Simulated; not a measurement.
# LuO6RuBa2, a composed functional +U: a self-consistent calculation at fixed positions

Program: an electronic-structure code (development build), plane waves with its own PAW datasets. The cell matches entry 1529602 of the Crystallography Open Database, at 1.012 times its volume per atom.

## Input

Lengths are in Å, energies in eV and positions fractional. Keys for the starting density, mixing and convergence are left out.

```yaml
crystal:
  lattice:
    - [0.0, 4.153069, 4.153069]
    - [4.153069, 0.0, 4.153069]
    - [4.153069, 4.153069, 0.0]
  atoms:
    - { symbol: Lu, position: [0.0, 0.0, 0.0] }
    - { symbol: O, position: [0.7369, 0.2631, 0.2631] }
    - { symbol: O, position: [0.2631, 0.7369, 0.2631] }
    - { symbol: O, position: [0.2631, 0.7369, 0.7369] }
    - { symbol: O, position: [0.7369, 0.2631, 0.7369] }
    - { symbol: O, position: [0.2631, 0.2631, 0.7369] }
    - { symbol: O, position: [0.7369, 0.7369, 0.2631] }
    - { symbol: Ru, position: [0.5, 0.5, 0.5] }
    - { symbol: Ba, position: [0.25, 0.25, 0.25] }
    - { symbol: Ba, position: [0.75, 0.75, 0.75] }
kpoints:
  mp_grid: { grid: [4, 4, 4], shift: [0.0, 0.0, 0.0] }
magnetization:
  spin_polarized: false
scf:
  occupations: { method: fermi_dirac }
  lower_state_search: "off"
hamiltonian:
  pseudopotentials: { kind: paw }
  xc: { exchange: { rpbe: 0.45, b88: 0.55 }, correlation: lda }
  hubbard:
    projectors: all-electron-ortho-atomic
    sites:
      - { species: Lu, l: f, u_eff: 3.68 }
      - { species: O, l: p, u_eff: 3.22 }
basis:
  ecutwfc: 420
```

## Result

- Free energy: -36304.8847 eV per cell, -3630.4885 eV per atom (its zero depends on the PAW datasets)
- Energy extrapolated to zero smearing: -36304.7423 eV per cell
- Valence electrons: 97
- k-points at the start of the run: 8
- Spin: not polarised

Electrons near each atom are the smooth valence density's integral over a sphere (radii in Å: Lu 1.40, O 0.95, Ru 1.40, Ba 1.40). The spheres may overlap, only waves up to 11 Å⁻¹ are summed, and the values aren't ionic charges.

| Atom | Electrons |
|---|---|
| Lu 1 | 23.21 |
| O 2 | 5.77 |
| O 3 | 5.77 |
| O 4 | 5.77 |
| O 5 | 5.77 |
| O 6 | 5.77 |
| O 7 | 5.77 |
| Ru 8 | 15.69 |
| Ba 9 | 7.39 |
| Ba 10 | 7.39 |

Eigenvalues of the Hubbard occupation matrices (for one spin):

- Lu 1 4f: 1.00 1.00 1.00 1.00 1.00 1.00 1.00
- O 2 2p: 0.80 0.88 0.88
- O 3 2p: 0.80 0.88 0.88
- O 4 2p: 0.80 0.88 0.88
- O 5 2p: 0.80 0.88 0.88
- O 6 2p: 0.80 0.88 0.88
- O 7 2p: 0.80 0.88 0.88

Long-wave Fourier components of the smooth valence density, as its integral over the cell times exp(-iG·r), in electrons:

| h k l | d, Å | Re | Im |
|---|---|---|---|
| 0 0 1 | 4.796 | 5.67 | 0.00 |
| 0 1 0 | 4.796 | 5.67 | 0.00 |
| 1 0 0 | 4.796 | 5.67 | 0.00 |
| 1 1 1 | 4.796 | 5.67 | 0.00 |
| 0 1 1 | 4.153 | 31.6 | 0.00 |
| 1 0 1 | 4.153 | 31.6 | 0.00 |
| 1 1 0 | 4.153 | 31.6 | 0.00 |
| 0 1 -1 | 2.937 | 24.0 | 0.00 |
| 1 0 -1 | 2.937 | 24.0 | 0.00 |
| 1 1 2 | 2.937 | 24.0 | 0.00 |
| 1 2 1 | 2.937 | 24.0 | 0.00 |
| 1 -1 0 | 2.937 | 24.0 | 0.00 |
| 2 1 1 | 2.937 | 24.0 | 0.00 |
| 0 1 2 | 2.504 | 8.15 | 0.00 |

This state isn't known to be the ground state.
